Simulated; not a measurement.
# Cr2Cu4O6, PBE +U: a self-consistent calculation at fixed positions

Program: an electronic-structure code (development build), plane waves with its own PAW datasets. The cell is a known structure type with other elements put in, at an estimated volume. It was generated, and needn't be a real material.

## Input

Lengths are in Å, energies in eV and positions fractional. Keys for the starting density, mixing and convergence are left out.

```yaml
crystal:
  lattice:
    - [3.95656736, 0.0, 0.0]
    - [0.0, 9.24847627, 0.0]
    - [0.0, 0.0, 3.15536203]
  atoms:
    - { symbol: Cr, position: [0.25, 0.25, 0.369], spin: 3.0 }
    - { symbol: Cr, position: [0.75, 0.75, 0.631], spin: -3.0 }
    - { symbol: Cu, position: [0.75, 0.086, 0.82], spin: 1.0 }
    - { symbol: Cu, position: [0.75, 0.414, 0.82], spin: -1.0 }
    - { symbol: Cu, position: [0.25, 0.914, 0.18], spin: 1.0 }
    - { symbol: Cu, position: [0.25, 0.586, 0.18], spin: -1.0 }
    - { symbol: O, position: [0.75, 0.25, 0.453] }
    - { symbol: O, position: [0.25, 0.75, 0.547] }
    - { symbol: O, position: [0.25, 0.094, 0.869] }
    - { symbol: O, position: [0.25, 0.406, 0.869] }
    - { symbol: O, position: [0.75, 0.906, 0.131] }
    - { symbol: O, position: [0.75, 0.594, 0.131] }
kpoints:
  mp_grid: { grid: [5, 2, 6], shift: [0.0, 0.5, 0.5] }
magnetization:
  spin_polarized: true
scf:
  occupations: { method: fermi_dirac }
hamiltonian:
  pseudopotentials: { kind: paw }
  xc: pbe
  hubbard:
    projectors: all-electron-ortho-atomic
    sites:
      - { species: Cr, l: d, u_eff: 5.97 }
      - { species: Cu, l: d, u_eff: 1.04 }
basis:
  ecutwfc: 420
```

## Result

- Free energy: -36649.1948 eV per cell, -3054.0996 eV per atom (its zero depends on the PAW datasets)
- Energy extrapolated to zero smearing: -36649.1246 eV per cell
- Valence electrons: 140
- k-points at the start of the run: 18
- Spin: collinear
- Total spin moment of the cell: about 0.0 μB

Electrons near each atom are the smooth valence density's integral over a sphere (radii in Å: Cr 1.40, Cu 1.40, O 0.95). The spheres may overlap, only waves up to 11 Å⁻¹ are summed, and the values aren't ionic charges. The spin moments are the program's own, from other spheres that don't overlap.

| Atom | Electrons | Spin moment, μB |
|---|---|---|
| Cr 1 | 13.54 | 2.85 |
| Cr 2 | 13.54 | -2.85 |
| Cu 3 | 19.22 | -0.07 |
| Cu 4 | 19.22 | -0.07 |
| Cu 5 | 19.22 | 0.07 |
| Cu 6 | 19.22 | 0.07 |
| O 7 | 5.79 | -0.07 |
| O 8 | 5.79 | 0.07 |
| O 9 | 5.73 | -0.09 |
| O 10 | 5.73 | -0.09 |
| O 11 | 5.73 | 0.09 |
| O 12 | 5.73 | 0.09 |

Long-wave Fourier components of the smooth valence density, as its integral over the cell times exp(-iG·r), in electrons:

| h k l | d, Å | Re | Im |
|---|---|---|---|
| 0 2 0 | 4.624 | 6.04 | 0.00 |
| 1 1 0 | 3.638 | 10.4 | 0.00 |
| 1 -1 0 | 3.638 | -10.4 | 0.00 |
| 0 0 1 | 3.155 | 15.9 | 0.00 |
| 0 1 1 | 2.986 | 18.0 | 0.00 |
| 0 1 -1 | 2.986 | -18.0 | 0.00 |
| 0 2 1 | 2.606 | 34.1 | 0.00 |
| 0 2 -1 | 2.606 | 34.1 | 0.00 |
| 1 0 1 | 2.467 | -46.0 | 0.00 |
| 1 0 -1 | 2.467 | 46.0 | 0.00 |
| 1 3 0 | 2.432 | 45.8 | 0.00 |
| 1 -3 0 | 2.432 | -45.8 | 0.00 |
| 1 1 1 | 2.384 | 9.29 | 0.00 |
| 1 1 -1 | 2.384 | 9.29 | 0.00 |

This state isn't known to be the ground state.
